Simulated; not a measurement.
# Ni2Eu2Tl4, r2SCAN: a self-consistent calculation at fixed positions

Program: an electronic-structure code (development build), plane waves with its own PAW datasets. The cell is a known structure type with other elements put in, then strained and with its atoms displaced. It was generated, and needn't be a real material.

## Input

Lengths are in Å, energies in eV and positions fractional. Keys for the starting density, mixing and convergence are left out.

```yaml
crystal:
  lattice:
    - [4.367991, 0.044693, -0.002586]
    - [2.130083, -5.291063, 0.013016]
    - [0.0047, 0.02156, -7.923428]
  atoms:
    - { symbol: Ni, position: [0.240494, 0.397237, 0.744794] }
    - { symbol: Ni, position: [0.71312, 0.603051, 0.259894] }
    - { symbol: Eu, position: [0.528591, 0.850072, 0.75074] }
    - { symbol: Eu, position: [0.446019, 0.166304, 0.202892] }
    - { symbol: Tl, position: [0.220797, 0.700288, 0.458334] }
    - { symbol: Tl, position: [0.855733, 0.243136, 0.951106] }
    - { symbol: Tl, position: [0.919286, 0.197496, 0.547987] }
    - { symbol: Tl, position: [0.154668, 0.713417, 0.066925] }
kpoints:
  mp_grid: { grid: [5, 4, 3], shift: [0.5, 0.5, 0.5] }
magnetization:
  spin_polarized: false
scf:
  occupations: { method: fermi_dirac }
  lower_state_search: standard
hamiltonian:
  pseudopotentials: { kind: paw }
  xc: r2scan
basis:
  ecutwfc: 500
```

## Result

- Free energy: -75070.8245 eV per cell, -9383.8531 eV per atom (its zero depends on the PAW datasets)
- Energy extrapolated to zero smearing: -75070.6485 eV per cell
- Valence electrons: 122
- k-points at the start of the run: 30
- Spin: not polarised

Electrons near each atom are the smooth valence density's integral over a sphere (radii in Å: Ni 1.38, Eu 1.40, Tl 1.40). The spheres may overlap, only waves up to 11 Å⁻¹ are summed, and the values aren't ionic charges.

| Atom | Electrons |
|---|---|
| Ni 1 | 17.45 |
| Ni 2 | 17.49 |
| Eu 3 | 14.74 |
| Eu 4 | 14.76 |
| Tl 5 | 11.47 |
| Tl 6 | 11.50 |
| Tl 7 | 11.45 |
| Tl 8 | 11.46 |

Long-wave Fourier components of the smooth valence density, as its integral over the cell times exp(-iG·r), in electrons:

| h k l | d, Å | Re | Im |
|---|---|---|---|
| 0 0 1 | 7.923 | 2.27 | -0.11 |
| 0 1 0 | 5.312 | -13.1 | -0.98 |
| 0 1 -1 | 4.423 | -8.73 | -8.22 |
| 0 1 1 | 4.402 | 11.4 | -0.17 |
| 1 0 0 | 4.069 | -5.53 | -7.09 |
| 1 1 0 | 4.011 | -5.94 | -3.20 |
| 0 0 2 | 3.962 | -23.8 | -7.75 |
| 1 0 1 | 3.624 | 13.5 | 7.30 |
| 1 0 -1 | 3.615 | -17.8 | -2.26 |
| 1 1 -1 | 3.580 | 0.50 | 8.88 |
| 1 1 1 | 3.577 | -6.83 | 1.13 |
| 0 1 -2 | 3.184 | 15.8 | 2.69 |
| 0 1 2 | 3.168 | 6.91 | -6.25 |
| 1 0 2 | 2.843 | 23.6 | 0.19 |

This state isn't known to be the ground state.
